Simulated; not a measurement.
# Nd4Co4Si2C2, PBE +U: a self-consistent calculation at fixed positions

Program: an electronic-structure code (development build), plane waves with its own PAW datasets. The cell matches entry 4338729 of the Crystallography Open Database, at 1.044 times its volume per atom.

## Input

Lengths are in Å, energies in eV and positions fractional. Keys for the starting density, mixing and convergence are left out.

```yaml
crystal:
  lattice:
    - [0.0, 0.0, 9.0328544]
    - [-4.03602098, 6.18288383, 0.0]
    - [2.01801049, 3.09144191, -4.5164272]
  atoms:
    - { symbol: Nd, position: [0.05941, 0.25, 0.5], spin: 3.0 }
    - { symbol: Nd, position: [0.55941, 0.75, 0.5], spin: 3.0 }
    - { symbol: Nd, position: [0.44059, 0.25, 0.5], spin: 3.0 }
    - { symbol: Nd, position: [0.94059, 0.75, 0.5], spin: 3.0 }
    - { symbol: Co, position: [0.14745, 0.64745, 0.2949], spin: 3.0 }
    - { symbol: Co, position: [0.64745, 0.14745, 0.2949], spin: 3.0 }
    - { symbol: Co, position: [0.35255, 0.85255, 0.7051], spin: 3.0 }
    - { symbol: Co, position: [0.85255, 0.35255, 0.7051], spin: 3.0 }
    - { symbol: Si, position: [0.0, 0.0, 0.0] }
    - { symbol: Si, position: [0.5, 0.5, 0.0] }
    - { symbol: C, position: [0.0, 0.5, 0.0] }
    - { symbol: C, position: [0.5, 0.0, 0.0] }
kpoints:
  mp_grid: { grid: [4, 3, 5], shift: [0.0, 0.5, 0.0] }
magnetization:
  spin_polarized: true
scf:
  occupations: { method: fermi_dirac }
hamiltonian:
  pseudopotentials: { kind: paw }
  xc: pbe
  hubbard:
    projectors: all-electron-ortho-atomic
    sites:
      - { species: Co, l: d, u_eff: 3.25 }
      - { species: Nd, l: f, u_eff: 7.22 }
basis:
  ecutwfc: 420
```

## Result

- Free energy: -51594.5778 eV per cell, -4299.5481 eV per atom (its zero depends on the PAW datasets)
- Energy extrapolated to zero smearing: -51594.4570 eV per cell
- Valence electrons: 140
- k-points at the start of the run: 31 (the crystal's symmetry wasn't imposed)
- Spin: collinear
- Total spin moment of the cell: about 13.3 μB

Electrons near each atom are the smooth valence density's integral over a sphere (radii in Å: Nd 1.40, Co 1.39, Si 1.40, C 1.06). The spheres may overlap, only waves up to 11 Å⁻¹ are summed, and the values aren't ionic charges. The spin moments are the program's own, from other spheres that don't overlap.

| Atom | Electrons | Spin moment, μB |
|---|---|---|
| Nd 1 | 11.45 | 3.01 |
| Nd 2 | 11.45 | 3.04 |
| Nd 3 | 11.45 | 3.01 |
| Nd 4 | 11.45 | 3.04 |
| Co 5 | 17.11 | -1.32 |
| Co 6 | 17.11 | 1.31 |
| Co 7 | 17.11 | -1.30 |
| Co 8 | 17.11 | 1.29 |
| Si 9 | 3.43 | 0.00 |
| Si 10 | 3.43 | -0.04 |
| C 11 | 3.90 | -0.04 |
| C 12 | 3.90 | -0.03 |

Long-wave Fourier components of the smooth valence density, as its integral over the cell times exp(-iG·r), in electrons:

| h k l | d, Å | Re | Im |
|---|---|---|---|
| 1 1 0 | 5.102 | 0.33 | 0.00 |
| 1 -1 -1 | 5.102 | 0.33 | 0.00 |
| 2 0 -1 | 4.516 | 42.2 | 0.00 |
| 1 1 -1 | 3.685 | -45.7 | -0.04 |
| 1 -1 0 | 3.685 | -45.7 | 0.03 |
| 0 1 1 | 3.671 | -0.01 | -0.02 |
| 0 2 0 | 3.380 | -36.3 | 0.01 |
| 0 0 1 | 3.380 | -36.3 | -0.01 |
| 0 2 1 | 3.091 | -9.01 | -0.01 |
| 3 1 -1 | 2.707 | 30.7 | 0.00 |
| 3 -1 -2 | 2.707 | 30.7 | 0.00 |
| 2 -2 -1 | 2.706 | 8.98 | -0.07 |
| 2 2 -1 | 2.706 | 8.98 | 0.06 |
| 2 0 0 | 2.706 | 8.98 | -0.05 |

This state isn't known to be the ground state. An open f shell has many self-consistent states, and a run often ends in a higher one.
